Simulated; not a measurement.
# C3N2Al6, a composed functional: a self-consistent calculation at fixed positions

Program: an electronic-structure code (development build), plane waves with its own PAW datasets. The cell is a slab in vacuum. It was generated, and needn't be a real material.

## Input

Lengths are in Å, energies in eV and positions fractional. Keys for the starting density, mixing and convergence are left out.

```yaml
crystal:
  lattice:
    - [3.251787, 0.0, 0.0]
    - [1.655649, 2.799895, 0.0]
    - [0.0, 0.0, 22.037753]
  atoms:
    - { symbol: C, position: [0.670546, 0.407092, 0.547933] }
    - { symbol: "N", position: [0.231224, 0.273362, 0.073158] }
    - { symbol: Al, position: [0.805504, 0.939135, 0.046815] }
    - { symbol: "N", position: [0.521193, 0.50985, 0.331248] }
    - { symbol: Al, position: [0.183577, 0.206283, 0.157301] }
    - { symbol: Al, position: [0.558537, 0.540357, 0.462284] }
    - { symbol: Al, position: [0.932004, 0.839738, 0.349268] }
    - { symbol: C, position: [0.945218, 0.895664, 0.198043] }
    - { symbol: Al, position: [0.93207, 0.812515, 0.545864] }
    - { symbol: C, position: [0.801155, 0.842193, 0.448333] }
    - { symbol: Al, position: [0.582041, 0.522344, 0.246304] }
kpoints:
  mp_grid: { grid: [6, 6, 1], shift: [0.0, 0.0, 0.0] }
magnetization:
  spin_polarized: false
scf:
  occupations: { method: fermi_dirac }
  lower_state_search: "off"
hamiltonian:
  pseudopotentials: { kind: paw }
  xc: { exchange: r2scan, correlation: pbesol }
basis:
  ecutwfc: 500
```

## Result

- Free energy: -4783.1654 eV per cell, -434.8332 eV per atom (its zero depends on the PAW datasets)
- Energy extrapolated to zero smearing: -4783.0848 eV per cell
- Valence electrons: 40
- k-points at the start of the run: 20
- Spin: not polarised

Electrons near each atom are the smooth valence density's integral over a sphere (radii in Å: C 1.06, N 1.02, Al 1.40). The spheres may overlap, only waves up to 11 Å⁻¹ are summed, and the values aren't ionic charges.

| Atom | Electrons |
|---|---|
| C 1 | 4.18 |
| N 2 | 5.16 |
| Al 3 | 2.79 |
| N 4 | 5.20 |
| Al 5 | 3.11 |
| Al 6 | 3.85 |
| Al 7 | 3.17 |
| C 8 | 4.09 |
| Al 9 | 3.47 |
| C 10 | 4.19 |
| Al 11 | 2.83 |

Long-wave Fourier components of the smooth valence density, as its integral over the cell times exp(-iG·r), in electrons:

| h k l | d, Å | Re | Im |
|---|---|---|---|
| 0 0 1 | 22.038 | -7.16 | -18.7 |
| 0 0 2 | 11.019 | 5.98 | -3.63 |
| 0 0 3 | 7.346 | -4.00 | -2.85 |
| 0 0 4 | 5.509 | 1.51 | -6.17 |
| 0 0 5 | 4.408 | -2.12 | 0.62 |
| 0 0 6 | 3.673 | -0.01 | -5.28 |
| 0 0 7 | 3.148 | -4.26 | -4.97 |
| 1 1 0 | 2.825 | 2.21 | 2.54 |
| 1 1 1 | 2.802 | -3.09 | -1.51 |
| 1 1 -1 | 2.802 | -7.41 | 1.95 |
| 0 1 0 | 2.800 | -2.67 | -0.59 |
| 1 0 0 | 2.799 | -0.96 | 2.75 |
| 0 1 1 | 2.778 | 3.95 | -3.34 |
| 0 1 -1 | 2.778 | 1.76 | -4.39 |

This state isn't known to be the ground state.
